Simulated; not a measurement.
# B8Mo2Th2, a composed functional: a self-consistent calculation at fixed positions

Program: an electronic-structure code (development build), plane waves with its own PAW datasets. The cell matches entry 1511487 of the Crystallography Open Database, at 1.039 times its volume per atom.

## Input

Lengths are in Å, energies in eV and positions fractional. Keys for the starting density, mixing and convergence are left out.

```yaml
crystal:
  lattice:
    - [3.788857, 4.89143, 0.0]
    - [3.788857, -4.89143, 0.0]
    - [0.0, 0.0, -3.819752]
  atoms:
    - { symbol: B, position: [0.379, 0.379, 0.5] }
    - { symbol: B, position: [0.621, 0.621, 0.5] }
    - { symbol: Mo, position: [0.1708, 0.1708, 0.0] }
    - { symbol: Mo, position: [0.8292, 0.8292, 0.0] }
    - { symbol: B, position: [0.093, 0.907, 0.5] }
    - { symbol: B, position: [0.907, 0.093, 0.5] }
    - { symbol: B, position: [0.389, 0.079, 0.5] }
    - { symbol: B, position: [0.611, 0.921, 0.5] }
    - { symbol: B, position: [0.079, 0.389, 0.5] }
    - { symbol: B, position: [0.921, 0.611, 0.5] }
    - { symbol: Th, position: [0.3021, 0.6979, 0.0] }
    - { symbol: Th, position: [0.6979, 0.3021, 0.0] }
kpoints:
  mp_grid: { grid: [3, 3, 5], shift: [0.5, 0.5, 0.0] }
magnetization:
  spin_polarized: false
scf:
  occupations: { method: fermi_dirac }
  lower_state_search: "off"
hamiltonian:
  pseudopotentials: { kind: paw }
  xc:
    exchange: { pbe: { weight: 1.0, kappa: 0.929, mu: 0.1717 } }
    correlation: pbe
basis:
  ecutwfc: 420
```

## Result

- Free energy: -37372.9482 eV per cell, -3114.4124 eV per atom (its zero depends on the PAW datasets)
- Energy extrapolated to zero smearing: -37372.8682 eV per cell
- Valence electrons: 76
- k-points at the start of the run: 12
- Spin: not polarised

Electrons near each atom are the smooth valence density's integral over a sphere (radii in Å: B 1.15, Mo 1.40, Th 1.40). The spheres may overlap, only waves up to 11 Å⁻¹ are summed, and the values aren't ionic charges.

| Atom | Electrons |
|---|---|
| B 1 | 3.06 |
| B 2 | 3.06 |
| Mo 3 | 12.87 |
| Mo 4 | 12.87 |
| B 5 | 3.13 |
| B 6 | 3.13 |
| B 7 | 3.01 |
| B 8 | 3.01 |
| B 9 | 3.01 |
| B 10 | 3.01 |
| Th 11 | 8.68 |
| Th 12 | 8.68 |

Long-wave Fourier components of the smooth valence density, as its integral over the cell times exp(-iG·r), in electrons:

| h k l | d, Å | Re | Im |
|---|---|---|---|
| 0 1 0 | 5.991 | 6.75 | 0.00 |
| 1 0 0 | 5.991 | 6.75 | 0.00 |
| 1 -1 0 | 4.891 | 12.8 | 0.00 |
| 0 0 1 | 3.820 | 15.8 | 0.00 |
| 1 1 0 | 3.789 | -2.23 | 0.00 |
| 0 1 1 | 3.221 | 4.42 | 0.00 |
| 0 1 -1 | 3.221 | 4.42 | 0.00 |
| 1 0 1 | 3.221 | 4.42 | 0.00 |
| 1 0 -1 | 3.221 | 4.42 | 0.00 |
| 1 -1 1 | 3.011 | 7.52 | 0.00 |
| 1 -1 -1 | 3.011 | 7.52 | 0.00 |
| 1 -2 0 | 2.995 | 10.5 | 0.00 |
| 2 -1 0 | 2.995 | 10.5 | 0.00 |
| 0 2 0 | 2.995 | -11.1 | 0.00 |

This state isn't known to be the ground state.
